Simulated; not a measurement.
# Zr2O8Ge2Cl, a composed functional: a self-consistent calculation at fixed positions

Program: an electronic-structure code (development build), plane waves with its own PAW datasets. The cell is a crystal's, with a point defect. It was generated, and needn't be a real material.

## Input

Lengths are in Å, energies in eV and positions fractional. Keys for the starting density, mixing and convergence are left out.

```yaml
crystal:
  lattice:
    - [-0.000309, 5.284132, -0.001339]
    - [5.285777, -0.000309, -0.001011]
    - [2.64383, 2.643363, -5.728931]
  atoms:
    - { symbol: Zr, position: [0.480558, 0.480599, 0.029035] }
    - { symbol: Zr, position: [0.295949, 0.742364, 0.500947] }
    - { symbol: O, position: [0.29186, 0.353272, 0.827148] }
    - { symbol: O, position: [0.070109, 0.147371, 0.350717] }
    - { symbol: O, position: [0.913692, 0.761979, 0.857907] }
    - { symbol: O, position: [0.631298, 0.475663, 0.334009] }
    - { symbol: O, position: [0.491827, 0.89018, 0.673581] }
    - { symbol: O, position: [0.646675, 0.111926, 0.169512] }
    - { symbol: O, position: [0.826106, 0.421204, 0.631045] }
    - { symbol: O, position: [0.214241, 0.78383, 0.126659] }
    - { symbol: Ge, position: [0.980245, 0.025652, 0.011781] }
    - { symbol: Ge, position: [0.737704, 0.195218, 0.529279] }
    - { symbol: Cl, position: [0.666263, 0.03714, 0.879964] }
kpoints:
  mp_grid: { grid: [4, 4, 3], shift: [0.0, 0.0, 0.5] }
magnetization:
  spin_polarized: false
scf:
  occupations: { method: fermi_dirac }
  lower_state_search: "off"
hamiltonian:
  pseudopotentials: { kind: paw }
  xc: { exchange: r2scan, correlation: pbe }
total_charge: -1
basis:
  ecutwfc: 500
```

## Result

- Free energy: -22613.6661 eV per cell, -1739.5128 eV per atom (its zero depends on the PAW datasets)
- Energy extrapolated to zero smearing: -22613.6469 eV per cell
- Valence electrons: 108
- k-points at the start of the run: 26
- Spin: not polarised

Electrons near each atom are the smooth valence density's integral over a sphere (radii in Å: Zr 1.40, O 0.95, Ge 1.40, Cl 1.28). The spheres may overlap, only waves up to 11 Å⁻¹ are summed, and the values aren't ionic charges.

| Atom | Electrons |
|---|---|
| Zr 1 | 9.73 |
| Zr 2 | 9.57 |
| O 3 | 5.70 |
| O 4 | 5.75 |
| O 5 | 5.70 |
| O 6 | 5.72 |
| O 7 | 5.84 |
| O 8 | 5.83 |
| O 9 | 5.82 |
| O 10 | 5.70 |
| Ge 11 | 13.55 |
| Ge 12 | 15.20 |
| Cl 13 | 7.00 |

Long-wave Fourier components of the smooth valence density, as its integral over the cell times exp(-iG·r), in electrons:

| h k l | d, Å | Re | Im |
|---|---|---|---|
| 0 0 1 | 5.728 | 4.44 | 3.80 |
| 0 1 1 | 4.800 | 4.44 | 5.22 |
| 1 0 1 | 4.799 | 1.20 | -6.31 |
| 0 1 0 | 4.799 | 11.2 | -7.87 |
| 1 0 0 | 4.797 | -3.37 | 11.3 |
| 1 -1 0 | 3.737 | -5.71 | 6.26 |
| 1 1 1 | 3.737 | -6.20 | 1.67 |
| 1 1 2 | 3.131 | 25.5 | -7.33 |
| 1 -1 1 | 3.130 | 23.8 | -5.24 |
| 1 -1 -1 | 3.130 | 30.7 | 3.02 |
| 1 1 0 | 3.129 | 30.2 | 4.47 |
| 0 1 2 | 3.096 | 8.21 | -5.26 |
| 1 0 2 | 3.096 | 8.38 | 9.22 |
| 0 1 -1 | 3.095 | 8.79 | 6.30 |

This state isn't known to be the ground state.
